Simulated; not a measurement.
# Br2Yb2O2, PBE: a self-consistent calculation at fixed positions

Program: an electronic-structure code (development build), plane waves with its own PAW datasets. The cell matches entry 1542172 of the Crystallography Open Database, at 1.020 times its volume per atom.

## Input

Lengths are in Å, energies in eV and positions fractional. Keys for the starting density, mixing and convergence are left out.

```yaml
crystal:
  lattice:
    - [3.809391, 0.0, 0.0]
    - [0.0, 3.809391, 0.0]
    - [0.0, 0.0, 8.363207]
  atoms:
    - { symbol: Br, position: [0.0, 0.5, 0.67] }
    - { symbol: Br, position: [0.5, 0.0, 0.33] }
    - { symbol: Yb, position: [0.0, 0.5, 0.133] }
    - { symbol: Yb, position: [0.5, 0.0, 0.867] }
    - { symbol: O, position: [0.0, 0.0, 0.0] }
    - { symbol: O, position: [0.5, 0.5, 0.0] }
kpoints:
  mp_grid: { grid: [5, 5, 2], shift: [0.0, 0.0, 0.5] }
magnetization:
  spin_polarized: false
scf:
  occupations: { method: fermi_dirac }
  lower_state_search: "off"
hamiltonian:
  pseudopotentials: { kind: paw }
  xc: pbe
basis:
  ecutwfc: 420
```

## Result

- Free energy: -34300.6123 eV per cell, -5716.7687 eV per atom (its zero depends on the PAW datasets)
- Energy extrapolated to zero smearing: -34300.3641 eV per cell
- Valence electrons: 74
- k-points at the start of the run: 6
- Spin: not polarised

Electrons near each atom are the smooth valence density's integral over a sphere (radii in Å: Br 1.40, Yb 1.40, O 0.95). The spheres may overlap, only waves up to 11 Å⁻¹ are summed, and the values aren't ionic charges.

| Atom | Electrons |
|---|---|
| Br 1 | 6.08 |
| Br 2 | 6.08 |
| Yb 3 | 22.14 |
| Yb 4 | 22.14 |
| O 5 | 5.74 |
| O 6 | 5.74 |

Long-wave Fourier components of the smooth valence density, as its integral over the cell times exp(-iG·r), in electrons:

| h k l | d, Å | Re | Im |
|---|---|---|---|
| 0 0 1 | 8.363 | 35.7 | 0.00 |
| 0 0 2 | 4.182 | 2.02 | 0.00 |
| 0 1 1 | 3.467 | 0.00 | 19.7 |
| 0 1 -1 | 3.467 | 0.00 | -19.7 |
| 1 0 1 | 3.467 | 0.00 | -19.7 |
| 1 0 -1 | 3.467 | 0.00 | 19.7 |
| 0 1 2 | 2.816 | 0.00 | 35.6 |
| 0 1 -2 | 2.816 | 0.00 | -35.6 |
| 1 0 2 | 2.816 | 0.00 | -35.6 |
| 1 0 -2 | 2.816 | 0.00 | 35.6 |
| 0 0 3 | 2.788 | -11.8 | 0.00 |
| 1 1 0 | 2.694 | -26.6 | 0.00 |
| 1 -1 0 | 2.694 | -26.6 | 0.00 |
| 1 1 1 | 2.564 | -9.80 | 0.00 |

This state isn't known to be the ground state.
